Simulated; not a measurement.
# FeAgO2, a composed functional: a self-consistent calculation at fixed positions

Program: an electronic-structure code (development build), plane waves with its own PAW datasets. The cell is a known structure type with other elements put in, at an estimated volume. It was generated, and needn't be a real material.

## Input

Lengths are in Å, energies in eV and positions fractional. Keys for the starting density, mixing and convergence are left out.

```yaml
crystal:
  lattice:
    - [3.002283, 0.0, 0.0]
    - [-1.501142, 2.600055, 0.0]
    - [0.0, -1.733367, 6.255179]
  atoms:
    - { symbol: Fe, position: [0.5, 0.0, 0.5], spin: 4.0 }
    - { symbol: Ag, position: [0.0, 0.0, 0.0], spin: 0.0 }
    - { symbol: O, position: [0.1155, 0.231, 0.3465], spin: 0.0 }
    - { symbol: O, position: [0.8845, 0.769, 0.6535], spin: 0.0 }
kpoints:
  mp_grid: { grid: [7, 7, 3], shift: [0, 0, 0] }
magnetization:
  spin_polarized: true
scf:
  occupations: { method: fermi_dirac }
hamiltonian:
  pseudopotentials: { kind: paw }
  xc: { exchange: pbe, correlation: pbe, exx: { coeff: 0.185 } }
basis:
  ecutwfc: 420
```

## Result

- Free energy: -13205.5586 eV per cell, -3301.3896 eV per atom (its zero depends on the PAW datasets)
- Energy extrapolated to zero smearing: -13205.5586 eV per cell
- Valence electrons: 47
- k-points at the start of the run: 44
- Spin: collinear
- Total spin moment of the cell: about 5.0 μB

Electrons near each atom are the smooth valence density's integral over a sphere (radii in Å: Fe 1.40, Ag 1.40, O 0.95). The spheres may overlap, only waves up to 11 Å⁻¹ are summed, and the values aren't ionic charges. The spin moments are the program's own, from other spheres that don't overlap.

| Atom | Electrons | Spin moment, μB |
|---|---|---|
| Fe 1 | 16.08 | 3.97 |
| Ag 2 | 18.04 | 0.02 |
| O 3 | 5.77 | 0.30 |
| O 4 | 5.77 | 0.30 |

Long-wave Fourier components of the smooth valence density, as its integral over the cell times exp(-iG·r), in electrons:

| h k l | d, Å | Re | Im |
|---|---|---|---|
| 0 0 1 | 6.255 | -3.81 | 0.00 |
| 0 0 2 | 3.128 | 21.2 | 0.00 |
| 0 1 -1 | 2.575 | 7.00 | 0.00 |
| 1 0 0 | 2.575 | 7.00 | 0.00 |
| 1 -1 0 | 2.575 | 7.00 | 0.00 |
| 0 1 0 | 2.506 | 21.8 | 0.00 |
| 1 0 -1 | 2.506 | 21.8 | 0.00 |
| 1 -1 1 | 2.506 | 21.8 | 0.00 |
| 0 1 -2 | 2.274 | 12.3 | 0.00 |
| 1 0 1 | 2.274 | 12.3 | 0.00 |
| 1 -1 -1 | 2.274 | 12.3 | 0.00 |
| 0 1 1 | 2.137 | -5.53 | 0.00 |
| 1 -1 2 | 2.137 | -5.53 | 0.00 |
| 1 0 -2 | 2.137 | -5.53 | 0.00 |

This state isn't known to be the ground state.
